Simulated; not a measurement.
# S8Lu4Cd2, PBE: a self-consistent calculation at fixed positions

Program: an electronic-structure code (development build), plane waves with its own PAW datasets. The cell matches entry 1537166 of the Crystallography Open Database, at 1.044 times its volume per atom.

## Input

Lengths are in Å, energies in eV and positions fractional. Keys for the starting density, mixing and convergence are left out.

```yaml
crystal:
  lattice:
    - [0.0, 5.55096, 5.55096]
    - [5.55096, 0.0, 5.55096]
    - [5.55096, 5.55096, 0.0]
  atoms:
    - { symbol: S, position: [0.378, 0.378, 0.378] }
    - { symbol: S, position: [0.384, 0.872, 0.872] }
    - { symbol: S, position: [0.378, 0.378, 0.866] }
    - { symbol: S, position: [0.872, 0.384, 0.872] }
    - { symbol: S, position: [0.866, 0.378, 0.378] }
    - { symbol: S, position: [0.872, 0.872, 0.872] }
    - { symbol: S, position: [0.378, 0.866, 0.378] }
    - { symbol: S, position: [0.872, 0.872, 0.384] }
    - { symbol: Lu, position: [0.625, 0.625, 0.625] }
    - { symbol: Lu, position: [0.125, 0.625, 0.625] }
    - { symbol: Lu, position: [0.625, 0.625, 0.125] }
    - { symbol: Lu, position: [0.625, 0.125, 0.625] }
    - { symbol: Cd, position: [0.0, 0.0, 0.0] }
    - { symbol: Cd, position: [0.25, 0.25, 0.25] }
kpoints:
  mp_grid: { grid: [3, 3, 3], shift: [0.0, 0.0, 0.0] }
magnetization:
  spin_polarized: false
scf:
  occupations: { method: fermi_dirac }
  lower_state_search: "off"
hamiltonian:
  pseudopotentials: { kind: paw }
  xc: pbe
basis:
  ecutwfc: 420
```

## Result

- Free energy: -82677.6412 eV per cell, -5905.5458 eV per atom (its zero depends on the PAW datasets)
- Energy extrapolated to zero smearing: -82677.6407 eV per cell
- Valence electrons: 188
- k-points at the start of the run: 4
- Spin: not polarised

Electrons near each atom are the smooth valence density's integral over a sphere (radii in Å: S 1.32, Lu 1.40, Cd 1.40). The spheres may overlap, only waves up to 11 Å⁻¹ are summed, and the values aren't ionic charges.

| Atom | Electrons |
|---|---|
| S 1 | 5.42 |
| S 2 | 5.42 |
| S 3 | 5.42 |
| S 4 | 5.42 |
| S 5 | 5.42 |
| S 6 | 5.42 |
| S 7 | 5.42 |
| S 8 | 5.42 |
| Lu 9 | 22.78 |
| Lu 10 | 22.78 |
| Lu 11 | 22.78 |
| Lu 12 | 22.78 |
| Cd 13 | 18.83 |
| Cd 14 | 18.83 |

Long-wave Fourier components of the smooth valence density, as its integral over the cell times exp(-iG·r), in electrons:

| h k l | d, Å | Re | Im |
|---|---|---|---|
| 0 0 1 | 6.410 | -14.6 | 14.6 |
| 0 1 0 | 6.410 | -14.6 | 14.6 |
| 1 0 0 | 6.410 | -14.6 | 14.6 |
| 1 1 1 | 6.410 | -14.6 | -14.6 |
| 0 1 -1 | 3.925 | 30.9 | 0.00 |
| 1 0 -1 | 3.925 | 30.9 | 0.00 |
| 1 1 2 | 3.925 | 30.9 | 0.00 |
| 1 2 1 | 3.925 | 30.9 | 0.00 |
| 1 -1 0 | 3.925 | 30.9 | 0.00 |
| 2 1 1 | 3.925 | 30.9 | 0.00 |
| 0 1 2 | 3.347 | 39.9 | 39.9 |
| 0 2 1 | 3.347 | 39.9 | 39.9 |
| 1 0 2 | 3.347 | 39.9 | 39.9 |
| 1 1 -1 | 3.347 | 39.9 | -39.9 |

This state isn't known to be the ground state.
